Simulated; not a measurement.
# N2OSeSH2, a composed functional: a self-consistent calculation at fixed positions

Program: an electronic-structure code (development build), plane waves with its own PAW datasets. The system is an isolated atom, molecule or cluster in a periodic box.

## Input

Lengths are in Å, energies in eV and positions fractional. Keys for the starting density, mixing and convergence are left out.

```yaml
crystal:
  lattice:
    - [12.273624, 0.0, 0.0]
    - [0.0, 12.393432, 0.0]
    - [0.0, 0.0, 12.554788]
  atoms:
    - { symbol: "N", position: [0.457525277, 0.428470247, 0.512115438] }
    - { symbol: "N", position: [0.532330086, 0.431327529, 0.426414346] }
    - { symbol: O, position: [0.559428756, 0.529585858, 0.383801651] }
    - { symbol: Se, position: [0.607406224, 0.611201467, 0.49706062] }
    - { symbol: S, position: [0.511782127, 0.507111693, 0.616198349] }
    - { symbol: H, position: [0.392593776, 0.470637553, 0.484425478] }
    - { symbol: H, position: [0.602027058, 0.388798533, 0.44878894] }
kpoints:
  mp_grid: { grid: [1, 1, 1], shift: [0, 0, 0] }
magnetization:
  spin_polarized: false
scf:
  occupations: { method: gaussian, width: 0.013 }
hamiltonian:
  pseudopotentials: { kind: paw }
  xc:
    exchange: pbe
    correlation: pbe
    exx: { coeff: 0.361, omega: 0.278 }
basis:
  ecutwfc: 420
```

## Result

- Free energy: -7735.5933 eV per cell, -1105.0848 eV per atom (its zero depends on the PAW datasets)
- Valence electrons: 40
- k-points at the start of the run: 1
- Spin: not polarised

Electrons near each atom are the smooth valence density's integral over a sphere (radii in Å: N 1.02, O 0.95, Se 1.40, S 1.32, H 0.66). The spheres may overlap, only waves up to 11 Å⁻¹ are summed, and the values aren't ionic charges.

| Atom | Electrons |
|---|---|
| N 1 | 5.40 |
| N 2 | 5.65 |
| O 3 | 5.85 |
| Se 4 | 15.20 |
| S 5 | 5.52 |
| H 6 | 0.98 |
| H 7 | 0.92 |

Long-wave Fourier components of the smooth valence density, as its integral over the cell times exp(-iG·r), in electrons:

| h k l | d, Å | Re | Im |
|---|---|---|---|
| 0 0 1 | 12.555 | -35.2 | -2.62 |
| 0 1 0 | 12.393 | -33.9 | 6.39 |
| 1 0 0 | 12.274 | -34.3 | 11.9 |
| 0 1 1 | 8.820 | 29.3 | -3.86 |
| 0 1 -1 | 8.820 | 29.7 | -8.47 |
| 1 0 1 | 8.777 | 31.9 | -8.56 |
| 1 0 -1 | 8.777 | 28.0 | -13.1 |
| 1 1 0 | 8.721 | 23.0 | -13.6 |
| 1 -1 0 | 8.721 | 35.7 | -5.08 |
| 1 1 1 | 7.162 | -20.7 | 10.6 |
| 1 1 -1 | 7.162 | -17.6 | 14.4 |
| 1 -1 1 | 7.162 | -33.5 | 2.19 |
| 1 -1 -1 | 7.162 | -29.5 | 6.38 |
| 0 0 2 | 6.277 | 24.1 | 4.70 |

This state isn't known to be the ground state.
